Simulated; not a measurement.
# Os4Th2, a composed functional: a self-consistent calculation at fixed positions

Program: an electronic-structure code (development build), plane waves with its own PAW datasets. The cell matches entry 1523003 of the Crystallography Open Database, at 1.009 times its volume per atom.

## Input

Lengths are in Å, energies in eV and positions fractional. Keys for the starting density, mixing and convergence are left out.

```yaml
crystal:
  lattice:
    - [0.0, 3.869498, 3.869498]
    - [3.869498, 0.0, 3.869498]
    - [3.869498, 3.869498, 0.0]
  atoms:
    - { symbol: Os, position: [0.625, 0.625, 0.625] }
    - { symbol: Os, position: [0.125, 0.625, 0.625] }
    - { symbol: Os, position: [0.625, 0.625, 0.125] }
    - { symbol: Os, position: [0.625, 0.125, 0.625] }
    - { symbol: Th, position: [0.0, 0.0, 0.0] }
    - { symbol: Th, position: [0.25, 0.25, 0.25] }
kpoints:
  mp_grid: { grid: [4, 4, 4], shift: [0.0, 0.0, 0.0] }
magnetization:
  spin_polarized: false
scf:
  occupations: { method: fermi_dirac }
  lower_state_search: "off"
hamiltonian:
  pseudopotentials: { kind: paw }
  xc: { exchange: { pbe: 0.18, rpbe: 0.82 }, correlation: lda }
basis:
  ecutwfc: 420
```

## Result

- Free energy: -72645.4793 eV per cell, -12107.5799 eV per atom (its zero depends on the PAW datasets)
- Energy extrapolated to zero smearing: -72645.3906 eV per cell
- Valence electrons: 88
- k-points at the start of the run: 8
- Spin: not polarised

Electrons near each atom are the smooth valence density's integral over a sphere (radii in Å: Os 1.40, Th 1.40). The spheres may overlap, only waves up to 11 Å⁻¹ are summed, and the values aren't ionic charges.

| Atom | Electrons |
|---|---|
| Os 1 | 14.98 |
| Os 2 | 14.98 |
| Os 3 | 14.98 |
| Os 4 | 14.98 |
| Th 5 | 8.75 |
| Th 6 | 8.75 |

Long-wave Fourier components of the smooth valence density, as its integral over the cell times exp(-iG·r), in electrons:

| h k l | d, Å | Re | Im |
|---|---|---|---|
| 0 0 1 | 4.468 | -10.4 | 10.4 |
| 0 1 0 | 4.468 | -10.4 | 10.4 |
| 1 0 0 | 4.468 | -10.4 | 10.4 |
| 1 1 1 | 4.468 | -10.4 | -10.4 |
| 0 1 -1 | 2.736 | 6.10 | 0.00 |
| 1 0 -1 | 2.736 | 6.10 | 0.00 |
| 1 1 2 | 2.736 | 6.10 | 0.00 |
| 1 2 1 | 2.736 | 6.10 | 0.00 |
| 1 -1 0 | 2.736 | 6.10 | 0.00 |
| 2 1 1 | 2.736 | 6.10 | 0.00 |
| 0 1 2 | 2.333 | 11.4 | 11.4 |
| 0 2 1 | 2.333 | 11.4 | 11.4 |
| 1 0 2 | 2.333 | 11.4 | 11.4 |
| 1 1 -1 | 2.333 | 11.4 | -11.4 |

This state isn't known to be the ground state.
